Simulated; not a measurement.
# ZnBa, r2SCAN: a self-consistent calculation at fixed positions

Program: an electronic-structure code (development build), plane waves with its own PAW datasets. The cell is a known structure type with other elements put in, at an estimated volume, with no exact symmetry. It was generated, and needn't be a real material.

## Input

Lengths are in Å, energies in eV and positions fractional. Keys for the starting density, mixing and convergence are left out.

```yaml
crystal:
  lattice:
    - [0.06858337, 3.0379142, 3.04594329]
    - [3.1019048, 0.04401292, 3.07051373]
    - [3.06721246, 3.02779231, 0.07870527]
  atoms:
    - { symbol: Zn, position: [0.44991, 0.50187, 0.456274] }
    - { symbol: Ba, position: [0.047785, 0.93358, 0.9855] }
kpoints:
  mp_grid: { grid: [5, 5, 5], shift: [0.5, 0.5, 0.5] }
magnetization:
  spin_polarized: false
scf:
  occupations: { method: fermi_dirac }
  lower_state_search: "off"
hamiltonian:
  pseudopotentials: { kind: paw }
  xc: r2scan
basis:
  ecutwfc: 500
```

## Result

- Free energy: -9288.8270 eV per cell, -4644.4135 eV per atom (its zero depends on the PAW datasets)
- Energy extrapolated to zero smearing: -9288.7919 eV per cell
- Valence electrons: 22
- k-points at the start of the run: 63
- Spin: not polarised

Electrons near each atom are the smooth valence density's integral over a sphere (radii in Å: Zn 1.40, Ba 1.40). The spheres may overlap, only waves up to 11 Å⁻¹ are summed, and the values aren't ionic charges.

| Atom | Electrons |
|---|---|
| Zn 1 | 11.37 |
| Ba 2 | 7.53 |

Long-wave Fourier components of the smooth valence density, as its integral over the cell times exp(-iG·r), in electrons:

| h k l | d, Å | Re | Im |
|---|---|---|---|
| 1 1 1 | 3.568 | -3.32 | -4.12 |
| 0 1 0 | 3.499 | -5.15 | 1.89 |
| 1 0 0 | 3.463 | -4.53 | -4.11 |
| 0 0 1 | 3.447 | -4.49 | -2.08 |
| 0 1 1 | 3.049 | 11.3 | 3.89 |
| 1 1 0 | 3.017 | 11.5 | 2.94 |
| 1 0 1 | 3.010 | 10.4 | 4.08 |
| 1 2 1 | 2.182 | 6.92 | 4.49 |
| 1 1 2 | 2.154 | 5.76 | 5.48 |
| 2 1 1 | 2.150 | 5.59 | 5.11 |
| 1 -1 0 | 2.131 | 7.32 | 1.27 |
| 0 1 -1 | 2.112 | 7.58 | -1.47 |
| 1 0 -1 | 2.109 | 7.79 | -0.21 |
| 1 2 2 | 1.861 | -3.54 | -4.06 |

This state isn't known to be the ground state.
